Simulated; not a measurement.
# Te2SbAg, PBE: a self-consistent calculation at fixed positions

Program: an electronic-structure code (development build), plane waves with its own PAW datasets. The cell is strained, with displaced atoms. It was generated, and needn't be a real material.

## Input

Lengths are in Å, energies in eV and positions fractional. Keys for the starting density, mixing and convergence are left out.

```yaml
crystal:
  lattice:
    - [4.206633, -0.004928, -0.064722]
    - [-0.004928, 4.129395, -0.113581]
    - [-0.091531, -0.160628, 6.454609]
  atoms:
    - { symbol: Te, position: [0.991292, 0.014592, 0.996087] }
    - { symbol: Te, position: [0.489287, 0.48286, 0.513441] }
    - { symbol: Sb, position: [0.968249, 0.989009, 0.491164] }
    - { symbol: Ag, position: [0.513543, 0.472981, 0.99853] }
kpoints:
  mp_grid: { grid: [4, 4, 3], shift: [0.0, 0.0, 0.5] }
magnetization:
  spin_polarized: false
scf:
  occupations: { method: fermi_dirac }
  lower_state_search: "off"
hamiltonian:
  pseudopotentials: { kind: paw }
  xc: pbe
basis:
  ecutwfc: 420
```

## Result

- Free energy: -28034.9643 eV per cell, -7008.7411 eV per atom (its zero depends on the PAW datasets)
- Energy extrapolated to zero smearing: -28034.9330 eV per cell
- Valence electrons: 66
- k-points at the start of the run: 26
- Spin: not polarised

Electrons near each atom are the smooth valence density's integral over a sphere (radii in Å: Te 1.40, Sb 1.40, Ag 1.40). The spheres may overlap, only waves up to 11 Å⁻¹ are summed, and the values aren't ionic charges.

| Atom | Electrons |
|---|---|
| Te 1 | 14.03 |
| Te 2 | 14.10 |
| Sb 3 | 13.01 |
| Ag 4 | 17.94 |

Long-wave Fourier components of the smooth valence density, as the integral over the cell of the density times exp(-iG·r), in electrons:

| h k l | d, Å | Re | Im |
|---|---|---|---|
| 0 0 1 | 6.446 | 4.31 | 0.96 |
| 1 0 0 | 4.205 | -4.29 | 3.34 |
| 0 1 0 | 4.125 | -3.91 | -4.14 |
| 1 0 -1 | 3.571 | -2.62 | 1.85 |
| 0 1 -1 | 3.560 | -2.73 | -1.59 |
| 1 0 1 | 3.475 | -2.37 | -0.78 |
| 0 1 1 | 3.395 | -2.42 | -4.11 |
| 0 0 2 | 3.223 | 42.1 | 0.11 |
| 1 -1 0 | 2.950 | 39.0 | -1.08 |
| 1 1 0 | 2.940 | 39.0 | 4.63 |
| 1 1 -1 | 2.735 | 3.97 | -3.57 |
| 1 -1 1 | 2.700 | 3.24 | -1.83 |
| 1 -1 -1 | 2.666 | 3.05 | -2.98 |
| 1 1 1 | 2.618 | 3.83 | -2.26 |

This state isn't known to be the ground state.
